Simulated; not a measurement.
# Ru4Te7, r2SCAN: a self-consistent calculation at fixed positions

Program: an electronic-structure code (development build), plane waves with its own PAW datasets. The cell is a crystal's, with a point defect. It was generated, and needn't be a real material.

## Input

Lengths are in Å, energies in eV and positions fractional. Keys for the starting density, mixing and convergence are left out.

```yaml
crystal:
  lattice:
    - [6.347304, 0.03842, 0.030506]
    - [0.03842, 6.47542, 0.128044]
    - [0.030506, 0.128044, 6.432889]
  atoms:
    - { symbol: Ru, position: [0.022451, 0.988191, 0.974771] }
    - { symbol: Ru, position: [0.493465, 0.009123, 0.478515] }
    - { symbol: Ru, position: [0.506361, 0.494881, 0.005469] }
    - { symbol: Ru, position: [0.00336, 0.509806, 0.49045] }
    - { symbol: Te, position: [0.377171, 0.380415, 0.369128] }
    - { symbol: Te, position: [0.130634, 0.608772, 0.903477] }
    - { symbol: Te, position: [0.8814, 0.10042, 0.644085] }
    - { symbol: Te, position: [0.622105, 0.891595, 0.103561] }
    - { symbol: Te, position: [0.619182, 0.624111, 0.605893] }
    - { symbol: Te, position: [0.11493, 0.903214, 0.412055] }
    - { symbol: Te, position: [0.387924, 0.127387, 0.894361] }
kpoints:
  mp_grid: { grid: [3, 3, 3], shift: [0.5, 0.5, 0.0] }
magnetization:
  spin_polarized: false
scf:
  occupations: { method: fermi_dirac, width: 0.0753 }
  lower_state_search: "off"
hamiltonian:
  pseudopotentials: { kind: paw }
  xc: r2scan
basis:
  ecutwfc: 500
```

## Result

- Free energy: -72524.8353 eV per cell, -6593.1668 eV per atom (its zero depends on the PAW datasets)
- Energy extrapolated to zero smearing: -72524.8157 eV per cell
- Valence electrons: 176
- k-points at the start of the run: 14
- Spin: not polarised

Electrons near each atom are the smooth valence density's integral over a sphere (radii in Å: Ru 1.40, Te 1.40). The spheres may overlap, only waves up to 11 Å⁻¹ are summed, and the values aren't ionic charges.

| Atom | Electrons |
|---|---|
| Ru 1 | 15.35 |
| Ru 2 | 15.28 |
| Ru 3 | 15.21 |
| Ru 4 | 15.05 |
| Te 5 | 14.30 |
| Te 6 | 14.10 |
| Te 7 | 14.42 |
| Te 8 | 14.31 |
| Te 9 | 14.22 |
| Te 10 | 14.34 |
| Te 11 | 14.36 |

Long-wave Fourier components of the smooth valence density, as its integral over the cell times exp(-iG·r), in electrons:

| h k l | d, Å | Re | Im |
|---|---|---|---|
| 0 1 0 | 6.471 | 12.3 | 8.34 |
| 0 0 1 | 6.429 | -7.53 | 9.15 |
| 1 0 0 | 6.347 | -10.7 | -11.9 |
| 0 1 1 | 4.654 | 8.15 | 2.74 |
| 1 1 0 | 4.558 | 0.22 | 14.9 |
| 1 0 1 | 4.537 | -15.1 | 4.60 |
| 1 -1 0 | 4.505 | 15.1 | -3.01 |
| 1 0 -1 | 4.496 | -1.29 | -17.3 |
| 0 1 -1 | 4.473 | 1.27 | 4.32 |
| 1 1 1 | 3.780 | 18.1 | 16.2 |
| 1 -1 -1 | 3.726 | 16.4 | 4.87 |
| 1 1 -1 | 3.659 | 3.44 | 4.24 |
| 1 -1 1 | 3.653 | 13.4 | -1.55 |
| 0 2 0 | 3.236 | 52.2 | -10.4 |

This state isn't known to be the ground state.
